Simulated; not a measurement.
# PdCe, PBE: a self-consistent calculation at fixed positions

Program: an electronic-structure code (development build), plane waves with its own PAW datasets. The cell is a known structure type with other elements put in, at an estimated volume. It was generated, and needn't be a real material.

## Input

Lengths are in Å, energies in eV and positions fractional. Keys for the starting density, mixing and convergence are left out.

```yaml
crystal:
  lattice:
    - [3.583341, 0.0, 0.0]
    - [0.0, 3.583341, 0.0]
    - [0.0, 0.0, 3.583341]
  atoms:
    - { symbol: Pd, position: [0.5, 0.5, 0.5] }
    - { symbol: Ce, position: [0.0, 0.0, 0.0] }
kpoints:
  mp_grid: { grid: [5, 5, 5], shift: [0.0, 0.0, 0.0] }
magnetization:
  spin_polarized: false
scf:
  occupations: { method: fermi_dirac }
  lower_state_search: "off"
hamiltonian:
  pseudopotentials: { kind: paw }
  xc: pbe
basis:
  ecutwfc: 420
```

## Result

- Free energy: -13549.7198 eV per cell, -6774.8599 eV per atom (its zero depends on the PAW datasets)
- Energy extrapolated to zero smearing: -13549.6046 eV per cell
- Valence electrons: 30
- k-points at the start of the run: 10
- Spin: not polarised

Electrons near each atom are the smooth valence density's integral over a sphere (radii in Å: Pd 1.40, Ce 1.40). The spheres may overlap, only waves up to 11 Å⁻¹ are summed, and the values aren't ionic charges.

| Atom | Electrons |
|---|---|
| Pd 1 | 17.29 |
| Ce 2 | 9.36 |

Long-wave Fourier components of the smooth valence density, as the integral over the cell of the density times exp(-iG·r), in electrons:

| h k l | d, Å | Re | Im |
|---|---|---|---|
| 0 0 1 | 3.583 | -7.29 | 0.00 |
| 0 1 0 | 3.583 | -7.29 | 0.00 |
| 1 0 0 | 3.583 | -7.29 | 0.00 |
| 0 1 1 | 2.534 | 13.2 | 0.00 |
| 0 1 -1 | 2.534 | 13.2 | 0.00 |
| 1 0 1 | 2.534 | 13.2 | 0.00 |
| 1 0 -1 | 2.534 | 13.2 | 0.00 |
| 1 1 0 | 2.534 | 13.2 | 0.00 |
| 1 -1 0 | 2.534 | 13.2 | 0.00 |
| 1 1 1 | 2.069 | -5.86 | 0.00 |
| 1 1 -1 | 2.069 | -5.86 | 0.00 |
| 1 -1 1 | 2.069 | -5.86 | 0.00 |
| 1 -1 -1 | 2.069 | -5.86 | 0.00 |
| 0 0 2 | 1.792 | 6.91 | 0.00 |

This state isn't known to be the ground state. Spin polarisation was switched off, and a magnetic state may lie much lower.
